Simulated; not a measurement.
# Sr2AlO4, PBE: a self-consistent calculation at fixed positions

Program: an electronic-structure code (development build), plane waves with its own PAW datasets. The cell is a known structure type with other elements put in, then strained and with its atoms displaced. It was generated, and needn't be a real material.

## Input

Lengths are in Å, energies in eV and positions fractional. Keys for the starting density, mixing and convergence are left out.

```yaml
crystal:
  lattice:
    - [-0.004492, 3.615378, 0.003055]
    - [3.732198, -0.004492, 0.141503]
    - [1.632089, 1.800439, -6.112434]
  atoms:
    - { symbol: Sr, position: [0.345361, 0.357462, 0.307888] }
    - { symbol: Sr, position: [0.634278, 0.6427, 0.70946] }
    - { symbol: Al, position: [0.015541, 0.017856, 0.988444] }
    - { symbol: O, position: [0.515695, 0.004001, 0.012201] }
    - { symbol: O, position: [0.958148, 0.488389, 0.014148] }
    - { symbol: O, position: [0.156556, 0.15933, 0.689801] }
    - { symbol: O, position: [0.833214, 0.804025, 0.315037] }
kpoints:
  mp_grid: { grid: [5, 5, 3], shift: [0.5, 0.5, 0.5] }
magnetization:
  spin_polarized: false
scf:
  occupations: { method: fermi_dirac }
  lower_state_search: "off"
hamiltonian:
  pseudopotentials: { kind: paw }
  xc: pbe
basis:
  ecutwfc: 420
```

## Result

- Free energy: -9903.3959 eV per cell, -1414.7708 eV per atom (its zero depends on the PAW datasets)
- Energy extrapolated to zero smearing: -9903.3104 eV per cell
- Valence electrons: 47
- k-points at the start of the run: 38
- Spin: not polarised

Electrons near each atom are the smooth valence density's integral over a sphere (radii in Å: Sr 1.40, Al 1.40, O 0.95). The spheres may overlap, only waves up to 11 Å⁻¹ are summed, and the values aren't ionic charges.

| Atom | Electrons |
|---|---|
| Sr 1 | 8.25 |
| Sr 2 | 8.22 |
| Al 3 | 4.43 |
| O 4 | 5.80 |
| O 5 | 5.76 |
| O 6 | 5.74 |
| O 7 | 5.65 |

Long-wave Fourier components of the smooth valence density, as its integral over the cell times exp(-iG·r), in electrons:

| h k l | d, Å | Re | Im |
|---|---|---|---|
| 0 0 1 | 6.171 | 4.10 | -0.48 |
| 0 1 0 | 3.642 | -1.87 | -0.13 |
| 0 1 1 | 3.494 | 1.19 | 0.56 |
| 1 0 0 | 3.471 | -0.95 | 1.38 |
| 1 0 1 | 3.468 | 0.33 | 1.77 |
| 0 0 2 | 3.086 | -4.81 | -0.36 |
| 0 1 -1 | 2.871 | -0.03 | -1.30 |
| 1 0 -1 | 2.718 | -0.66 | 2.00 |
| 1 0 2 | 2.713 | 0.01 | 1.10 |
| 0 1 2 | 2.663 | -0.03 | -1.80 |
| 1 -1 0 | 2.597 | 8.01 | -0.62 |
| 1 1 1 | 2.591 | 7.97 | 0.91 |
| 1 -1 1 | 2.439 | -13.3 | 0.60 |
| 1 1 0 | 2.436 | -13.1 | -1.57 |

This state isn't known to be the ground state.
